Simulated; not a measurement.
# Nb2N2, a composed functional: a self-consistent calculation at fixed positions

Program: an electronic-structure code (development build), plane waves with its own PAW datasets. The cell is strained, with displaced atoms. It was generated, and needn't be a real material.

## Input

Lengths are in Å, energies in eV and positions fractional. Keys for the starting density, mixing and convergence are left out.

```yaml
crystal:
  lattice:
    - [-2.208892, 0.011405, 2.215176]
    - [2.220023, 0.001086, 2.226307]
    - [-0.010319, 4.490423, 0.01249]
  atoms:
    - { symbol: Nb, position: [0.962079, 0.999707, 0.514275], spin: 1.0 }
    - { symbol: Nb, position: [0.493835, 0.49346, 0.999526], spin: 1.0 }
    - { symbol: "N", position: [0.004265, 0.019211, 0.022198] }
    - { symbol: "N", position: [0.501309, 0.501192, 0.521372] }
kpoints:
  mp_grid: { grid: [4, 3, 2], shift: [0, 0, 0] }
magnetization:
  spin_polarized: true
scf:
  occupations: { method: fermi_dirac }
hamiltonian:
  pseudopotentials: { kind: paw }
  xc:
    exchange: hjs_pbesol
    correlation: pbesol
    exx: { coeff: 0.266, omega: 0.231 }
basis:
  ecutwfc: 420
```

## Result

The hybrid ran on the mesh above. Its free energy and density were then corrected to a 6×6×4 mesh, by adding the change that a PBEsol run showed between the two meshes.

- Free energy: -9793.1417 eV per cell, -2448.2854 eV per atom (its zero depends on the PAW datasets)
- Valence electrons: 36
- k-points at the start of the run: 14
- Spin: collinear, with every site's spin moment under 0.01 μB

Electrons near each atom are the smooth valence density's integral over a sphere (radii in Å: Nb 1.40, N 1.02). The spheres may overlap, only waves up to 11 Å⁻¹ are summed, and the values aren't ionic charges.

| Atom | Electrons |
|---|---|
| Nb 1 | 11.62 |
| Nb 2 | 11.62 |
| N 3 | 5.05 |
| N 4 | 5.06 |

Long-wave Fourier components of the smooth valence density, as its integral over the cell times exp(-iG·r), in electrons:

| h k l | d, Å | Re | Im |
|---|---|---|---|
| 0 0 1 | 4.490 | 0.03 | 0.87 |
| 0 1 0 | 3.144 | -0.02 | -0.69 |
| 1 0 0 | 3.128 | -0.20 | 1.35 |
| 0 1 1 | 2.576 | -5.34 | -0.97 |
| 1 0 1 | 2.575 | -5.24 | -2.02 |
| 0 1 -1 | 2.575 | -5.23 | -0.29 |
| 1 0 -1 | 2.558 | -4.90 | -1.29 |
| 0 0 2 | 2.245 | 13.8 | -2.12 |
| 1 1 0 | 2.221 | 13.6 | 1.02 |
| 1 -1 0 | 2.214 | 13.6 | 1.25 |
| 1 1 1 | 1.995 | -0.05 | -0.51 |
| 1 -1 1 | 1.990 | 0.05 | -0.34 |
| 1 1 -1 | 1.986 | 0.21 | -1.16 |
| 1 -1 -1 | 1.982 | 0.16 | -0.98 |

This state isn't known to be the ground state.
